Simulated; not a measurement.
# Ta2Sr2Sn2, r2SCAN: a self-consistent calculation at fixed positions

Program: an electronic-structure code (development build), plane waves with its own PAW datasets. The cell is a known structure type with other elements put in, then strained and with its atoms displaced. It was generated, and needn't be a real material.

## Input

Lengths are in Å, energies in eV and positions fractional. Keys for the starting density, mixing and convergence are left out.

```yaml
crystal:
  lattice:
    - [4.954147, -0.054175, -0.01673]
    - [-0.054175, 4.766932, -0.052318]
    - [-0.027848, -0.087085, 7.826898]
  atoms:
    - { symbol: Ta, position: [0.763411, 0.21929, 0.53289] }
    - { symbol: Ta, position: [0.183057, 0.802797, 0.505681] }
    - { symbol: Sr, position: [0.228055, 0.273616, 0.149491] }
    - { symbol: Sr, position: [0.77613, 0.745686, 0.850747] }
    - { symbol: Sn, position: [0.297996, 0.236559, 0.723974] }
    - { symbol: Sn, position: [0.789655, 0.757203, 0.282595] }
kpoints:
  mp_grid: { grid: [4, 4, 3], shift: [0.0, 0.0, 0.0] }
magnetization:
  spin_polarized: false
scf:
  occupations: { method: fermi_dirac }
  lower_state_search: "off"
hamiltonian:
  pseudopotentials: { kind: paw }
  xc: r2scan
basis:
  ecutwfc: 500
```

## Result

- Free energy: -39074.9923 eV per cell, -6512.4987 eV per atom (its zero depends on the PAW datasets)
- Energy extrapolated to zero smearing: -39074.9027 eV per cell
- Valence electrons: 74
- k-points at the start of the run: 26
- Spin: not polarised

Electrons near each atom are the smooth valence density's integral over a sphere (radii in Å: Ta 1.40, Sr 1.40, Sn 1.40). The spheres may overlap, only waves up to 11 Å⁻¹ are summed, and the values aren't ionic charges.

| Atom | Electrons |
|---|---|
| Ta 1 | 10.94 |
| Ta 2 | 11.03 |
| Sr 3 | 8.00 |
| Sr 4 | 8.04 |
| Sn 5 | 12.47 |
| Sn 6 | 12.43 |

Long-wave Fourier components of the smooth valence density, as its integral over the cell times exp(-iG·r), in electrons:

| h k l | d, Å | Re | Im |
|---|---|---|---|
| 0 0 1 | 7.825 | -17.6 | 2.91 |
| 1 0 0 | 4.953 | 6.52 | 1.03 |
| 0 1 0 | 4.765 | 5.32 | -0.20 |
| 1 0 -1 | 4.199 | -11.4 | 4.12 |
| 1 0 1 | 4.171 | 4.64 | -6.12 |
| 0 1 -1 | 4.111 | -17.2 | -1.69 |
| 0 1 1 | 4.030 | 6.11 | 1.22 |
| 0 0 2 | 3.913 | -6.23 | -3.24 |
| 1 -1 0 | 3.473 | 15.3 | -8.03 |
| 1 1 0 | 3.396 | -13.3 | 6.86 |
| 1 -1 1 | 3.188 | 17.4 | 2.26 |
| 1 -1 -1 | 3.162 | 11.0 | 5.82 |
| 1 1 -1 | 3.139 | -16.1 | -3.21 |
| 1 1 1 | 3.092 | -16.0 | -0.27 |

This state isn't known to be the ground state.
